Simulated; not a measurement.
# Ga2Ag2PtAl2, r2SCAN: a self-consistent calculation at fixed positions

Program: an electronic-structure code (development build), plane waves with its own PAW datasets. The cell is a stack of two films. It was generated, and needn't be a real material.

## Input

Lengths are in Å, energies in eV and positions fractional. Keys for the starting density, mixing and convergence are left out.

```yaml
crystal:
  lattice:
    - [3.660278, -0.002031, -0.025925]
    - [-0.002031, 3.770658, -0.040884]
    - [-0.065164, -0.102766, 9.337912]
  atoms:
    - { symbol: Ga, position: [0.837599, 0.370337, 0.193321] }
    - { symbol: Ga, position: [0.880637, 0.401641, 0.432721] }
    - { symbol: Ag, position: [0.366005, 0.909472, 0.075395] }
    - { symbol: Ag, position: [0.394795, 0.890843, 0.320651] }
    - { symbol: Pt, position: [0.831005, 0.388965, 0.827736] }
    - { symbol: Al, position: [0.848892, 0.889603, 0.614404] }
    - { symbol: Al, position: [0.305103, 0.369858, 0.61483] }
kpoints:
  mp_grid: { grid: [5, 5, 2], shift: [0.5, 0.5, 0.0] }
magnetization:
  spin_polarized: false
scf:
  occupations: { method: fermi_dirac }
  lower_state_search: "off"
hamiltonian:
  pseudopotentials: { kind: paw }
  xc: r2scan
basis:
  ecutwfc: 500
```

## Result

- Free energy: -36403.0566 eV per cell, -5200.4367 eV per atom (its zero depends on the PAW datasets)
- Energy extrapolated to zero smearing: -36403.0212 eV per cell
- Valence electrons: 88
- k-points at the start of the run: 26
- Spin: not polarised

Electrons near each atom are the smooth valence density's integral over a sphere (radii in Å: Ga 1.40, Ag 1.40, Pt 1.40, Al 1.40). The spheres may overlap, only waves up to 11 Å⁻¹ are summed, and the values aren't ionic charges.

| Atom | Electrons |
|---|---|
| Ga 1 | 12.12 |
| Ga 2 | 12.58 |
| Ag 3 | 18.15 |
| Ag 4 | 18.30 |
| Pt 5 | 16.77 |
| Al 6 | 2.30 |
| Al 7 | 2.37 |

Long-wave Fourier components of the smooth valence density, as its integral over the cell times exp(-iG·r), in electrons:

| h k l | d, Å | Re | Im |
|---|---|---|---|
| 0 0 1 | 9.336 | 5.54 | -22.9 |
| 0 0 2 | 4.668 | -9.56 | 9.47 |
| 0 1 0 | 3.770 | -1.64 | -4.73 |
| 1 0 0 | 3.660 | -1.73 | 6.92 |
| 0 1 -1 | 3.522 | -3.15 | 15.9 |
| 0 1 1 | 3.470 | 15.7 | -11.8 |
| 1 0 -1 | 3.424 | 5.48 | -15.4 |
| 1 0 1 | 3.391 | -16.7 | 8.02 |
| 0 0 3 | 3.112 | -7.11 | -14.5 |
| 0 1 -2 | 2.965 | -0.16 | 13.7 |
| 0 1 2 | 2.902 | 8.86 | -5.00 |
| 1 0 -2 | 2.900 | 8.22 | -12.6 |
| 1 0 2 | 2.861 | -9.37 | -2.38 |
| 1 -1 0 | 2.628 | -47.4 | -8.80 |

This state isn't known to be the ground state.
